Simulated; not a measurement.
# ZrSnPdAg3Bi3Te6, r2SCAN: a self-consistent calculation at fixed positions

Program: an electronic-structure code (development build), plane waves with its own PAW datasets. The cell is a stack of two films. It was generated, and needn't be a real material.

## Input

Lengths are in Å, energies in eV and positions fractional. Keys for the starting density, mixing and convergence are left out.

```yaml
crystal:
  lattice:
    - [4.426336, -0.003539, 0.017134]
    - [2.210103, 3.795113, 0.014041]
    - [0.095937, 0.035389, 24.688889]
  atoms:
    - { symbol: Zr, position: [0.015813, 0.519145, 0.026511] }
    - { symbol: Sn, position: [0.272537, 0.86542, 0.065824] }
    - { symbol: Pd, position: [0.687108, 0.118319, 0.105033] }
    - { symbol: Ag, position: [0.797228, 0.740312, 0.806934] }
    - { symbol: Ag, position: [0.132965, 0.009589, 0.943608] }
    - { symbol: Ag, position: [0.418578, 0.399056, 0.661985] }
    - { symbol: Bi, position: [0.70857, 0.738885, 0.394551] }
    - { symbol: Bi, position: [0.08902, 0.120603, 0.54476] }
    - { symbol: Bi, position: [0.467013, 0.401539, 0.263453] }
    - { symbol: Te, position: [0.73869, 0.728857, 0.604943] }
    - { symbol: Te, position: [0.770118, 0.753122, 0.18978] }
    - { symbol: Te, position: [0.084307, 0.123497, 0.743937] }
    - { symbol: Te, position: [0.412782, 0.455006, 0.881735] }
    - { symbol: Te, position: [0.14595, 0.041821, 0.317308] }
    - { symbol: Te, position: [0.403251, 0.436615, 0.458946] }
kpoints:
  mp_grid: { grid: [5, 5, 1], shift: [0.0, 0.5, 0.5] }
magnetization:
  spin_polarized: false
scf:
  occupations: { method: fermi_dirac, width: 0.1372 }
  lower_state_search: "off"
hamiltonian:
  pseudopotentials: { kind: paw }
  xc: r2scan
basis:
  ecutwfc: 500
```

## Result

- Free energy: -119230.9985 eV per cell, -7948.7332 eV per atom (its zero depends on the PAW datasets)
- Energy extrapolated to zero smearing: -119230.7620 eV per cell
- Valence electrons: 242
- k-points at the start of the run: 13
- Spin: not polarised

Electrons near each atom are the smooth valence density's integral over a sphere (radii in Å: Zr 1.40, Sn 1.40, Pd 1.40, Ag 1.40, Bi 1.40, Te 1.40). The spheres may overlap, only waves up to 11 Å⁻¹ are summed, and the values aren't ionic charges.

| Atom | Electrons |
|---|---|
| Zr 1 | 10.03 |
| Sn 2 | 12.71 |
| Pd 3 | 17.44 |
| Ag 4 | 17.89 |
| Ag 5 | 18.06 |
| Ag 6 | 17.94 |
| Bi 7 | 12.85 |
| Bi 8 | 12.83 |
| Bi 9 | 12.87 |
| Te 10 | 14.18 |
| Te 11 | 14.13 |
| Te 12 | 14.00 |
| Te 13 | 14.04 |
| Te 14 | 14.29 |
| Te 15 | 14.15 |

Long-wave Fourier components of the smooth valence density, as its integral over the cell times exp(-iG·r), in electrons:

| h k l | d, Å | Re | Im |
|---|---|---|---|
| 0 0 1 | 24.688 | 8.31 | 5.09 |
| 0 0 2 | 12.344 | -0.79 | -6.49 |
| 0 0 3 | 8.229 | 6.09 | -2.56 |
| 0 0 4 | 6.172 | -12.3 | -12.0 |
| 0 0 5 | 4.938 | -6.04 | -11.9 |
| 0 0 6 | 4.115 | -20.5 | 16.4 |
| 1 0 0 | 3.827 | -3.23 | -4.20 |
| 1 1 0 | 3.821 | 3.32 | 2.81 |
| 0 1 0 | 3.797 | 6.16 | 5.36 |
| 1 0 1 | 3.785 | 22.8 | 7.38 |
| 1 1 1 | 3.781 | 13.1 | 0.20 |
| 1 0 -1 | 3.779 | 4.83 | -12.3 |
| 1 1 -1 | 3.772 | 6.10 | 6.51 |
| 0 1 1 | 3.754 | 22.5 | -3.63 |

This state isn't known to be the ground state.
